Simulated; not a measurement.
# Sc2Au2Ge2Fe2CrGa, r2SCAN: a self-consistent calculation at fixed positions

Program: an electronic-structure code (development build), plane waves with its own PAW datasets. The cell is a stack of two films. It was generated, and needn't be a real material.

## Input

Lengths are in Å, energies in eV and positions fractional. Keys for the starting density, mixing and convergence are left out.

```yaml
crystal:
  lattice:
    - [6.418683, 0.006972, -0.037175]
    - [0.004598, 4.312109, 0.044666]
    - [-0.03893, 0.070931, 6.756439]
  atoms:
    - { symbol: Sc, position: [0.133867, 0.58627, 0.517594] }
    - { symbol: Au, position: [0.840927, 0.086123, 0.341627] }
    - { symbol: Au, position: [0.413952, 0.179447, 0.315709] }
    - { symbol: Sc, position: [0.659068, 0.666976, 0.501585] }
    - { symbol: Ge, position: [0.936554, 0.641319, 0.114612] }
    - { symbol: Ge, position: [0.332858, 0.687499, 0.102228] }
    - { symbol: Fe, position: [0.030501, 0.974565, 0.816653], spin: 4.0 }
    - { symbol: Fe, position: [0.524408, 0.974595, 0.789233], spin: 4.0 }
    - { symbol: Cr, position: [0.778242, 0.471596, 0.811859], spin: 3.0 }
    - { symbol: Ga, position: [0.274688, 0.51112, 0.817649] }
kpoints:
  mp_grid: { grid: [3, 4, 3], shift: [0.5, 0.0, 0.0] }
magnetization:
  spin_polarized: true
scf:
  occupations: { method: gaussian, width: 0.167 }
hamiltonian:
  pseudopotentials: { kind: paw }
  xc: r2scan
basis:
  ecutwfc: 500
```

## Result

- Free energy: -55354.7700 eV per cell, -5535.4770 eV per atom (its zero depends on the PAW datasets)
- Energy extrapolated to zero smearing: -55354.7339 eV per cell
- Valence electrons: 147
- k-points at the start of the run: 19
- Spin: collinear
- Total spin moment of the cell: about 3.1 μB

Electrons near each atom are the smooth valence density's integral over a sphere (radii in Å: Sc 1.40, Au 1.40, Ge 1.40, Fe 1.40, Cr 1.40, Ga 1.40). The spheres may overlap, only waves up to 11 Å⁻¹ are summed, and the values aren't ionic charges. The spin moments are the program's own, from other spheres that don't overlap.

| Atom | Electrons | Spin moment, μB |
|---|---|---|
| Sc 1 | 9.68 | -0.17 |
| Au 2 | 18.00 | 0.00 |
| Au 3 | 17.94 | 0.00 |
| Sc 4 | 9.88 | 0.12 |
| Ge 5 | 13.12 | -0.08 |
| Ge 6 | 13.28 | 0.01 |
| Fe 7 | 15.34 | 2.85 |
| Fe 8 | 15.26 | -2.95 |
| Cr 9 | 13.33 | 3.02 |
| Ga 10 | 12.71 | -0.01 |

Long-wave Fourier components of the smooth valence density, as its integral over the cell times exp(-iG·r), in electrons:

| h k l | d, Å | Re | Im |
|---|---|---|---|
| 0 0 1 | 6.755 | 3.89 | 5.59 |
| 1 0 0 | 6.418 | 1.52 | 0.58 |
| 1 0 -1 | 4.680 | 4.75 | -11.8 |
| 1 0 1 | 4.626 | 6.17 | -8.51 |
| 0 1 0 | 4.311 | 1.17 | 12.6 |
| 0 1 1 | 3.669 | -16.3 | 9.34 |
| 0 1 -1 | 3.600 | 1.76 | 17.9 |
| 1 1 0 | 3.583 | -0.51 | 16.7 |
| 1 -1 0 | 3.575 | -10.3 | 0.50 |
| 0 0 2 | 3.377 | -28.6 | 28.3 |
| 2 0 0 | 3.209 | 3.11 | 23.8 |
| 1 -1 -1 | 3.191 | -4.58 | -5.56 |
| 1 1 1 | 3.179 | 20.0 | -2.79 |
| 1 1 -1 | 3.151 | -7.03 | -4.91 |

This state isn't known to be the ground state.
